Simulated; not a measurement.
# Fe2N4C2, LDA with spin-orbit coupling: a self-consistent calculation at fixed positions

Program: an electronic-structure code (development build), plane waves with its own PAW datasets. The cell is strained, with displaced atoms. It was generated, and needn't be a real material.

## Input

Lengths are in Å, energies in eV and positions fractional. Keys for the starting density, mixing and convergence are left out.

```yaml
crystal:
  lattice:
    - [1.595883, 2.758017, 0.003969]
    - [-1.592939, 2.756316, 0.004493]
    - [-0.001507, 0.014051, 9.153253]
  atoms:
    - { symbol: Fe, position: [0.996087, 0.01489, 0.496512], spin: 4, spin_axis: [-0.00016, 0.00154, 1.0] }
    - { symbol: Fe, position: [0.01254, 0.980966, 0.000618], spin: 4, spin_axis: [-0.00016, 0.00154, 1.0] }
    - { symbol: "N", position: [0.659382, 0.673027, 0.383799] }
    - { symbol: "N", position: [0.333437, 0.338705, 0.883003] }
    - { symbol: "N", position: [0.667214, 0.666438, 0.12278] }
    - { symbol: "N", position: [0.328868, 0.318656, 0.617948] }
    - { symbol: C, position: [0.664679, 0.667972, 0.253519] }
    - { symbol: C, position: [0.336496, 0.309108, 0.751746] }
kpoints:
  mp_grid: { grid: [6, 6, 2], shift: [0.5, 0.0, 0.5] }
magnetization:
  noncollinear: true
  spin_orbit: true
scf:
  occupations: { method: fermi_dirac, width: 0.0692 }
hamiltonian:
  pseudopotentials: { kind: paw_fr }
  xc: lda
basis:
  ecutwfc: 420
```

## Result

- Free energy: -10819.6979 eV per cell, -1352.4622 eV per atom (its zero depends on the PAW datasets)
- Energy extrapolated to zero smearing: -10819.6654 eV per cell
- Valence electrons: 60
- k-points at the start of the run: 72
- Spin: spinor wavefunctions
- Total spin moment of the cell: about (0.0, 0.0, 0.0) μB

Electrons near each atom are the smooth valence density's integral over a sphere (radii in Å: Fe 1.40, N 1.02, C 1.06). The spheres may overlap, only waves up to 11 Å⁻¹ are summed, and the values aren't ionic charges. The spin moments are the program's own, under a smooth weight round each atom that overlaps its neighbours', so an atom can show some of a neighbour's spin and they needn't add up to the total.

| Atom | Electrons | Spin moment (x, y, z), μB |
|---|---|---|
| Fe 1 | 15.70 | -1.74, -2.48, -0.05 |
| Fe 2 | 15.64 | 1.75, 2.49, 0.05 |
| N 3 | 5.47 | -0.15, -0.22, 0.00 |
| N 4 | 5.42 | 0.14, 0.20, 0.00 |
| N 5 | 5.43 | 0.13, 0.19, 0.00 |
| N 6 | 5.36 | -0.14, -0.19, 0.00 |
| C 7 | 5.48 | 0.00, 0.00, 0.00 |
| C 8 | 5.33 | 0.00, 0.00, 0.00 |

Long-wave Fourier components of the smooth valence density, as the integral over the cell of the density times exp(-iG·r), in electrons:

| h k l | d, Å | Re | Im |
|---|---|---|---|
| 0 0 1 | 9.153 | -0.15 | -0.48 |
| 0 0 2 | 4.577 | 22.5 | 0.64 |
| 0 0 3 | 3.051 | -0.19 | -0.72 |
| 1 0 0 | 2.762 | 13.2 | -0.67 |
| 0 1 0 | 2.759 | 13.7 | 0.17 |
| 1 1 0 | 2.757 | 12.9 | -0.64 |
| 1 0 1 | 2.645 | 10.4 | -1.27 |
| 0 1 1 | 2.643 | 10.3 | 2.24 |
| 1 0 -1 | 2.643 | -10.3 | -1.03 |
| 1 1 1 | 2.642 | -9.81 | 0.92 |
| 0 1 -1 | 2.640 | -10.9 | 2.15 |
| 1 1 -1 | 2.638 | 10.5 | 2.10 |
| 1 0 2 | 2.366 | 20.6 | -0.55 |
| 1 1 2 | 2.365 | 20.6 | 0.62 |

This state isn't known to be the ground state.
